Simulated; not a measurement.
# Ga2O6Co2, PBEsol: a self-consistent calculation at fixed positions

Program: an electronic-structure code (development build), plane waves with its own PAW datasets. The cell is a known structure type with other elements put in, at an estimated volume. It was generated, and needn't be a real material.

## Input

Lengths are in Å, energies in eV and positions fractional. Keys for the starting density, mixing and convergence are left out.

```yaml
crystal:
  lattice:
    - [2.42411219, 4.19868125, 0.0]
    - [-2.42411219, 4.19868125, 0.0]
    - [0.0, -2.79912083, 5.06061132]
  atoms:
    - { symbol: Ga, position: [0.25, 0.25, 0.75] }
    - { symbol: Ga, position: [0.75, 0.75, 0.25] }
    - { symbol: O, position: [0.95, 0.25, 0.75] }
    - { symbol: O, position: [0.55, 0.95, 0.75] }
    - { symbol: O, position: [0.25, 0.55, 0.75] }
    - { symbol: O, position: [0.05, 0.75, 0.25] }
    - { symbol: O, position: [0.45, 0.05, 0.25] }
    - { symbol: O, position: [0.75, 0.45, 0.25] }
    - { symbol: Co, position: [0.0, 0.0, 0.0], spin: 3.0 }
    - { symbol: Co, position: [0.5, 0.5, 0.5], spin: -3.0 }
kpoints:
  mp_grid: { grid: [5, 5, 4], shift: [0.0, 0.0, 0.0] }
magnetization:
  spin_polarized: true
scf:
  occupations: { method: cold, width: 0.2834 }
hamiltonian:
  pseudopotentials: { kind: paw }
  xc: pbesol
basis:
  ecutwfc: 420
```

## Result

- Free energy: -21017.1697 eV per cell, -2101.7170 eV per atom (its zero depends on the PAW datasets)
- Energy extrapolated to zero smearing: -21017.1371 eV per cell
- Valence electrons: 96
- k-points at the start of the run: 51
- Spin: collinear
- Total spin moment of the cell: about 0.0 μB

Electrons near each atom are the smooth valence density's integral over a sphere (radii in Å: Ga 1.40, O 0.95, Co 1.39). The spheres may overlap, only waves up to 11 Å⁻¹ are summed, and the values aren't ionic charges. The spin moments are the program's own, from other spheres that don't overlap.

| Atom | Electrons | Spin moment, μB |
|---|---|---|
| Ga 1 | 17.76 | 0.00 |
| Ga 2 | 17.76 | 0.00 |
| O 3 | 5.99 | 0.00 |
| O 4 | 5.99 | 0.00 |
| O 5 | 5.99 | 0.00 |
| O 6 | 5.99 | 0.00 |
| O 7 | 5.99 | 0.00 |
| O 8 | 5.99 | 0.00 |
| Co 9 | 16.36 | 2.57 |
| Co 10 | 16.36 | -2.57 |

Long-wave Fourier components of the smooth valence density, as its integral over the cell times exp(-iG·r), in electrons:

| h k l | d, Å | Re | Im |
|---|---|---|---|
| 0 1 -1 | 3.674 | 3.45 | 0.00 |
| 1 0 -1 | 3.674 | 3.44 | 0.00 |
| 1 1 0 | 3.674 | 3.44 | 0.00 |
| 0 1 1 | 2.816 | 44.6 | 0.00 |
| 1 0 1 | 2.816 | 44.6 | 0.00 |
| 1 1 -2 | 2.816 | 44.6 | 0.00 |
| 0 0 2 | 2.530 | -17.7 | 0.00 |
| 1 2 -1 | 2.424 | 26.9 | 0.00 |
| 1 -1 0 | 2.424 | 26.9 | 0.00 |
| 2 1 -1 | 2.424 | 26.9 | 0.00 |
| 1 -1 1 | 2.186 | -17.0 | 0.00 |
| 1 -1 -1 | 2.186 | 17.0 | 0.00 |
| 1 2 0 | 2.186 | -17.0 | 0.00 |
| 1 2 -2 | 2.186 | 17.0 | 0.00 |

This state isn't known to be the ground state.
